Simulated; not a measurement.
# Er2S4Tl2, r2SCAN +U: a self-consistent calculation at fixed positions

Program: an electronic-structure code (development build), plane waves with its own PAW datasets. The cell matches entry 1527313 of the Crystallography Open Database, at 0.978 times its volume per atom.

## Input

Lengths are in Å, energies in eV and positions fractional. Keys for the starting density, mixing and convergence are left out.

```yaml
crystal:
  lattice:
    - [3.9312786, 2.26972037, 14.84774749]
    - [-1.9656393, 1.13486019, 7.42387375]
    - [0.0, -2.26972037, 7.42387375]
  atoms:
    - { symbol: Er, position: [0.0, 0.0, 0.0], spin: 3.0 }
    - { symbol: Er, position: [0.5, 0.0, 0.0], spin: -3.0 }
    - { symbol: S, position: [0.135, 0.27, 0.27] }
    - { symbol: S, position: [0.635, 0.27, 0.27] }
    - { symbol: S, position: [0.365, 0.73, 0.73] }
    - { symbol: S, position: [0.865, 0.73, 0.73] }
    - { symbol: Tl, position: [0.25, 0.5, 0.5] }
    - { symbol: Tl, position: [0.75, 0.5, 0.5] }
kpoints:
  mp_grid: { grid: [3, 5, 5], shift: [0.0, 0.0, 0.0] }
magnetization:
  spin_polarized: true
scf:
  occupations: { method: fermi_dirac }
hamiltonian:
  pseudopotentials: { kind: paw }
  xc: r2scan
  hubbard:
    projectors: all-electron-ortho-atomic
    sites: [{ species: Er, l: f, u_eff: 4.82 }]
basis:
  ecutwfc: 500
```

## Result

- Free energy: -50752.8833 eV per cell, -6344.1104 eV per atom (its zero depends on the PAW datasets)
- Energy extrapolated to zero smearing: -50752.8833 eV per cell
- Valence electrons: 94
- k-points at the start of the run: 24
- Spin: collinear
- Total spin moment of the cell: about 0.0 μB

Electrons near each atom are the smooth valence density's integral over a sphere (radii in Å: Er 1.40, S 1.32, Tl 1.40). The spheres may overlap, only waves up to 11 Å⁻¹ are summed, and the values aren't ionic charges. The spin moments are the program's own, from other spheres that don't overlap.

| Atom | Electrons | Spin moment, μB |
|---|---|---|
| Er 1 | 19.85 | 3.00 |
| Er 2 | 19.85 | -3.00 |
| S 3 | 5.45 | 0.00 |
| S 4 | 5.45 | 0.00 |
| S 5 | 5.45 | 0.00 |
| S 6 | 5.45 | 0.00 |
| Tl 7 | 11.16 | 0.00 |
| Tl 8 | 11.16 | 0.00 |

Long-wave Fourier components of the smooth valence density, as its integral over the cell times exp(-iG·r), in electrons:

| h k l | d, Å | Re | Im |
|---|---|---|---|
| 2 1 1 | 7.424 | 25.1 | 0.00 |
| 4 2 2 | 3.712 | 38.5 | 0.00 |
| 2 0 0 | 3.365 | 13.5 | 0.00 |
| 0 1 0 | 3.365 | 13.5 | 0.00 |
| 0 0 1 | 3.365 | 13.5 | 0.00 |
| 0 1 1 | 3.256 | 33.3 | 0.00 |
| 2 0 1 | 3.256 | 33.3 | 0.00 |
| 2 1 0 | 3.256 | 33.3 | 0.00 |
| 4 1 1 | 2.905 | 50.4 | 0.00 |
| 2 1 2 | 2.905 | 50.4 | 0.00 |
| 2 2 1 | 2.905 | 50.4 | 0.00 |
| 2 2 2 | 2.705 | 9.14 | 0.00 |
| 4 1 2 | 2.705 | 9.15 | 0.00 |
| 4 2 1 | 2.705 | 9.15 | 0.00 |

This state isn't known to be the ground state. An open f shell has many self-consistent states, and a run often ends in a higher one.
